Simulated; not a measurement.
# Mn4Se4Y4, BLYP: a self-consistent calculation at fixed positions

Program: an electronic-structure code (development build), plane waves with its own PAW datasets. The cell is a known structure type with other elements put in, then strained and with its atoms displaced. It was generated, and needn't be a real material.

## Input

Lengths are in Å, energies in eV and positions fractional. Keys for the starting density, mixing and convergence are left out.

```yaml
crystal:
  lattice:
    - [7.419748, 0.21441, 0.167997]
    - [0.125029, 4.214934, 0.03603]
    - [0.194879, 0.071674, 8.418038]
  atoms:
    - { symbol: Mn, position: [0.150185, 0.250498, 0.052369] }
    - { symbol: Mn, position: [0.34177, 0.749665, 0.559566] }
    - { symbol: Mn, position: [0.650177, 0.265717, 0.455101] }
    - { symbol: Mn, position: [0.850948, 0.762138, 0.951716] }
    - { symbol: Se, position: [0.273504, 0.253497, 0.370329] }
    - { symbol: Se, position: [0.232516, 0.750384, 0.866351] }
    - { symbol: Se, position: [0.768851, 0.228, 0.131633] }
    - { symbol: Se, position: [0.730166, 0.735876, 0.636573] }
    - { symbol: "Y", position: [0.024829, 0.236578, 0.67598] }
    - { symbol: "Y", position: [0.47395, 0.748951, 0.185297] }
    - { symbol: "Y", position: [0.52229, 0.230083, 0.813477] }
    - { symbol: "Y", position: [0.972628, 0.786031, 0.324967] }
kpoints:
  mp_grid: { grid: [3, 4, 2], shift: [0.5, 0.5, 0.5] }
magnetization:
  spin_polarized: false
scf:
  occupations: { method: fermi_dirac }
  lower_state_search: "off"
hamiltonian:
  pseudopotentials: { kind: paw }
  xc: blyp
basis:
  ecutwfc: 420
```

## Result

- Free energy: -52992.9449 eV per cell, -4416.0787 eV per atom (its zero depends on the PAW datasets)
- Energy extrapolated to zero smearing: -52992.5498 eV per cell
- Valence electrons: 168
- k-points at the start of the run: 12
- Spin: not polarised

Electrons near each atom are the smooth valence density's integral over a sphere (radii in Å: Mn 1.40, Se 1.40, Y 1.40). The spheres may overlap, only waves up to 11 Å⁻¹ are summed, and the values aren't ionic charges.

| Atom | Electrons |
|---|---|
| Mn 1 | 14.17 |
| Mn 2 | 14.22 |
| Mn 3 | 14.19 |
| Mn 4 | 14.20 |
| Se 5 | 15.09 |
| Se 6 | 15.09 |
| Se 7 | 15.09 |
| Se 8 | 15.11 |
| Y 9 | 8.86 |
| Y 10 | 8.85 |
| Y 11 | 8.87 |
| Y 12 | 8.86 |

Long-wave Fourier components of the smooth valence density, as its integral over the cell times exp(-iG·r), in electrons:

| h k l | d, Å | Re | Im |
|---|---|---|---|
| 0 0 1 | 8.411 | -0.96 | 1.52 |
| 1 0 0 | 7.404 | -0.02 | -0.50 |
| 1 0 1 | 5.686 | 20.4 | -0.11 |
| 1 0 -1 | 5.438 | 19.3 | 1.01 |
| 0 1 0 | 4.209 | 3.19 | -0.01 |
| 0 0 2 | 4.205 | 15.8 | -2.30 |
| 0 1 1 | 3.787 | -24.3 | -0.43 |
| 1 1 0 | 3.754 | 3.08 | 1.49 |
| 0 1 -1 | 3.742 | 31.2 | 2.12 |
| 1 0 2 | 3.730 | 24.3 | 0.48 |
| 2 0 0 | 3.702 | -38.4 | 0.87 |
| 1 0 -2 | 3.588 | -19.9 | 0.27 |
| 1 -1 0 | 3.571 | 2.53 | 0.42 |
| 1 1 1 | 3.475 | -1.57 | 1.67 |

This state isn't known to be the ground state.
